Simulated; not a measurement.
# GaCl3, B3LYP: a self-consistent calculation at fixed positions

Program: an electronic-structure code (development build), plane waves with its own PAW datasets. The system is an isolated atom, molecule or cluster in a periodic box.

## Input

Lengths are in Å, energies in eV and positions fractional. Keys for the starting density, mixing and convergence are left out.

```yaml
crystal:
  lattice:
    - [12.735841, 0.0, 0.0]
    - [0.0, 14.528702, 0.0]
    - [0.0, 0.0, 14.706958]
  atoms:
    - { symbol: Ga, position: [0.495178461, 0.514797969, 0.515359926] }
    - { symbol: Cl, position: [0.480043291, 0.617135323, 0.621775832] }
    - { symbol: Cl, position: [0.436761625, 0.542858567, 0.378224168] }
    - { symbol: Cl, position: [0.563238375, 0.382864677, 0.545122203] }
kpoints:
  mp_grid: { grid: [1, 1, 1], shift: [0, 0, 0] }
magnetization:
  spin_polarized: false
scf:
  occupations: { method: fermi_dirac, width: 0.0387 }
hamiltonian:
  pseudopotentials: { kind: paw }
  xc: b3lyp
basis:
  ecutwfc: 420
```

## Result

- Free energy: -7050.7832 eV per cell, -1762.6958 eV per atom (its zero depends on the PAW datasets)
- Valence electrons: 34
- k-points at the start of the run: 1
- Spin: not polarised

Electrons near each atom are the smooth valence density's integral over a sphere (radii in Å: Ga 1.40, Cl 1.28). The spheres may overlap, only waves up to 11 Å⁻¹ are summed, and the values aren't ionic charges.

| Atom | Electrons |
|---|---|
| Ga 1 | 12.18 |
| Cl 2 | 6.19 |
| Cl 3 | 6.18 |
| Cl 4 | 6.20 |

Long-wave Fourier components of the smooth valence density, as its integral over the cell times exp(-iG·r), in electrons:

| h k l | d, Å | Re | Im |
|---|---|---|---|
| 0 0 1 | 14.707 | -28.9 | 3.11 |
| 0 1 0 | 14.529 | -29.2 | 2.98 |
| 1 0 0 | 12.736 | -31.7 | -1.23 |
| 0 1 1 | 10.336 | 24.3 | -2.87 |
| 0 1 -1 | 10.336 | 25.8 | 0.18 |
| 1 0 1 | 9.628 | 25.2 | -2.81 |
| 1 0 -1 | 9.628 | 28.9 | 3.55 |
| 1 1 0 | 9.577 | 30.3 | -1.51 |
| 1 -1 0 | 9.577 | 24.3 | 4.59 |
| 1 1 1 | 8.025 | -23.4 | 2.83 |
| 1 1 -1 | 8.025 | -28.6 | -1.31 |
| 1 -1 1 | 8.025 | -20.1 | -0.95 |
| 1 -1 -1 | 8.025 | -21.8 | -3.57 |
| 0 0 2 | 7.354 | 17.3 | -5.59 |

This state isn't known to be the ground state.
